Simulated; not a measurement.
# SmS, a composed functional: a self-consistent calculation at fixed positions

Program: an electronic-structure code (development build), plane waves with its own PAW datasets. The cell is strained, with displaced atoms. It was generated, and needn't be a real material.

## Input

Lengths are in Å, energies in eV and positions fractional. Keys for the starting density, mixing and convergence are left out.

```yaml
crystal:
  lattice:
    - [-0.031565, 2.954718, 2.94152]
    - [2.966752, -0.004376, 2.914331]
    - [2.986555, 2.947333, -0.024179]
  atoms:
    - { symbol: Sm, position: [0.01556, 0.985504, 0.023606] }
    - { symbol: S, position: [0.48599, 0.52303, 0.450842] }
kpoints:
  mp_grid: { grid: [5, 5, 5], shift: [0.0, 0.5, 0.0] }
magnetization:
  spin_polarized: false
scf:
  occupations: { method: fermi_dirac }
  lower_state_search: "off"
hamiltonian:
  pseudopotentials: { kind: paw }
  xc: { exchange: { rpw86: 0.13, b88: 0.87 }, correlation: pbe }
basis:
  ecutwfc: 420
```

## Result

- Free energy: -9183.3329 eV per cell, -4591.6665 eV per atom (its zero depends on the PAW datasets)
- Energy extrapolated to zero smearing: -9182.9306 eV per cell
- Valence electrons: 22
- k-points at the start of the run: 63
- Spin: not polarised

Electrons near each atom are the smooth valence density's integral over a sphere (radii in Å: Sm 1.40, S 1.32). The spheres may overlap, only waves up to 11 Å⁻¹ are summed, and the values aren't ionic charges.

| Atom | Electrons |
|---|---|
| Sm 1 | 13.70 |
| S 2 | 5.39 |

Long-wave Fourier components of the smooth valence density, as its integral over the cell times exp(-iG·r), in electrons:

| h k l | d, Å | Re | Im |
|---|---|---|---|
| 1 0 0 | 3.445 | 6.48 | -1.26 |
| 0 0 1 | 3.434 | 6.56 | -2.47 |
| 0 1 0 | 3.403 | 6.47 | 1.37 |
| 1 1 1 | 3.397 | 6.46 | -2.33 |
| 0 1 1 | 2.992 | 11.3 | -0.06 |
| 1 0 1 | 2.953 | 10.7 | -1.07 |
| 1 1 0 | 2.940 | 11.1 | -0.20 |
| 1 0 -1 | 2.115 | 6.66 | 0.06 |
| 1 -1 0 | 2.106 | 6.47 | -0.81 |
| 1 1 2 | 2.098 | 6.15 | -1.13 |
| 2 1 1 | 2.084 | 6.23 | -1.05 |
| 0 1 -1 | 2.082 | 6.19 | 0.88 |
| 1 2 1 | 2.079 | 6.44 | -0.25 |
| 1 -1 -1 | 1.810 | 3.86 | -0.16 |

This state isn't known to be the ground state.
